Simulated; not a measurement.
# CuP, r2SCAN: a self-consistent calculation at fixed positions

Program: an electronic-structure code (development build), plane waves with its own PAW datasets. The cell is a known structure type with other elements put in, at an estimated volume. It was generated, and needn't be a real material.

## Input

Lengths are in Å, energies in eV and positions fractional. Keys for the starting density, mixing and convergence are left out.

```yaml
crystal:
  lattice:
    - [0.0, 2.65909753, 2.65909753]
    - [2.65909753, 0.0, 2.65909753]
    - [2.65909753, 2.65909753, 0.0]
  atoms:
    - { symbol: Cu, position: [0.0, 0.0, 0.0], spin: 2.0 }
    - { symbol: P, position: [0.25, 0.25, 0.25] }
kpoints:
  mp_grid: { grid: [6, 6, 6], shift: [0.0, 0.0, 0.0] }
magnetization:
  spin_polarized: true
scf:
  occupations: { method: fermi_dirac, width: 0.0206 }
hamiltonian:
  pseudopotentials: { kind: paw }
  xc: r2scan
basis:
  ecutwfc: 500
```

## Result

- Free energy: -7389.7995 eV per cell, -3694.8997 eV per atom (its zero depends on the PAW datasets)
- Energy extrapolated to zero smearing: -7389.7980 eV per cell
- Valence electrons: 24
- k-points at the start of the run: 16
- Spin: collinear, with every site's spin moment under 0.01 μB

Electrons near each atom are the smooth valence density's integral over a sphere (radii in Å: Cu 1.40, P 1.39). The spheres may overlap, only waves up to 11 Å⁻¹ are summed, and the values aren't ionic charges.

| Atom | Electrons |
|---|---|
| Cu 1 | 18.83 |
| P 2 | 4.42 |

Long-wave Fourier components of the smooth valence density, as its integral over the cell times exp(-iG·r), in electrons:

| h k l | d, Å | Re | Im |
|---|---|---|---|
| 0 0 1 | 3.071 | 14.7 | -1.79 |
| 0 1 0 | 3.071 | 14.7 | -1.79 |
| 1 0 0 | 3.071 | 14.7 | -1.79 |
| 1 1 1 | 3.071 | 14.7 | 1.79 |
| 0 1 1 | 2.659 | 12.4 | 0.00 |
| 1 0 1 | 2.659 | 12.4 | 0.00 |
| 1 1 0 | 2.659 | 12.4 | 0.00 |
| 1 2 1 | 1.880 | 10.9 | 0.00 |
| 2 1 1 | 1.880 | 10.9 | 0.00 |
| 0 1 -1 | 1.880 | 10.9 | 0.00 |
| 1 0 -1 | 1.880 | 10.9 | 0.00 |
| 1 1 2 | 1.880 | 10.9 | 0.00 |
| 1 -1 0 | 1.880 | 10.9 | 0.00 |
| 0 1 2 | 1.603 | 9.22 | -0.15 |

This state isn't known to be the ground state.
